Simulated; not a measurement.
# Sr2Sn2H2Ga2, PBEsol with spin-orbit coupling: a self-consistent calculation at fixed positions

Program: an electronic-structure code (development build), plane waves with its own PAW datasets. The cell is strained, with displaced atoms. It was generated, and needn't be a real material.

## Input

Lengths are in Å, energies in eV and positions fractional. Keys for the starting density, mixing and convergence are left out.

```yaml
crystal:
  lattice:
    - [4.312057, -0.052402, -5.166733]
    - [-2.240507, 3.935098, -0.033762]
    - [4.463366, -0.055333, 5.297397]
  atoms:
    - { symbol: Sr, position: [0.013972, 0.019858, 0.00487] }
    - { symbol: Sr, position: [0.495614, 0.997931, 0.498612] }
    - { symbol: Sn, position: [0.428888, 0.654676, 0.891511] }
    - { symbol: Sn, position: [0.953641, 0.672532, 0.396111] }
    - { symbol: H, position: [0.37869, 0.345018, 0.308235] }
    - { symbol: H, position: [0.862992, 0.324299, 0.799585] }
    - { symbol: Ga, position: [0.031028, 0.331912, 0.631295] }
    - { symbol: Ga, position: [0.530973, 0.34402, 0.144556] }
kpoints:
  mp_grid: { grid: [3, 5, 3], shift: [0.5, 0.5, 0.0] }
magnetization:
  noncollinear: true
  spin_orbit: true
scf:
  occupations: { method: fermi_dirac }
hamiltonian:
  pseudopotentials: { kind: paw_fr }
  xc: pbesol
basis:
  ecutwfc: 420
```

## Result

- Free energy: -26411.0188 eV per cell, -3301.3773 eV per atom (its zero depends on the PAW datasets)
- Energy extrapolated to zero smearing: -26411.0179 eV per cell
- Valence electrons: 76
- k-points at the start of the run: 23
- Spin: spinor wavefunctions, with every site's spin moment under 0.01 μB

Electrons near each atom are the smooth valence density's integral over a sphere (radii in Å: Sr 1.40, Sn 1.40, H 0.66, Ga 1.40). The spheres may overlap, only waves up to 11 Å⁻¹ are summed, and the values aren't ionic charges.

| Atom | Electrons |
|---|---|
| Sr 1 | 8.02 |
| Sr 2 | 8.02 |
| Sn 3 | 12.36 |
| Sn 4 | 12.37 |
| H 5 | 0.67 |
| H 6 | 0.64 |
| Ga 7 | 12.17 |
| Ga 8 | 12.17 |

Long-wave Fourier components of the smooth valence density, as its integral over the cell times exp(-iG·r), in electrons:

| h k l | d, Å | Re | Im |
|---|---|---|---|
| 0 0 1 | 6.208 | -0.99 | -0.65 |
| 1 0 0 | 6.061 | 0.57 | -2.59 |
| 1 0 -1 | 5.230 | -23.3 | -8.35 |
| 0 1 -1 | 4.178 | -0.84 | -0.56 |
| 1 -1 0 | 4.132 | 0.30 | 0.53 |
| 0 1 0 | 3.907 | -10.1 | -2.52 |
| 1 -1 1 | 3.865 | -8.44 | -1.64 |
| 1 0 1 | 3.785 | -9.05 | 1.91 |
| 1 0 -2 | 3.198 | 0.87 | -0.73 |
| 0 1 -2 | 3.147 | 38.8 | 5.90 |
| 2 0 -1 | 3.137 | -0.64 | 2.23 |
| 1 1 -1 | 3.130 | 10.2 | 0.55 |
| 1 -1 -1 | 3.130 | 39.5 | 6.71 |
| 0 0 2 | 3.104 | 9.34 | -1.13 |

This state isn't known to be the ground state.
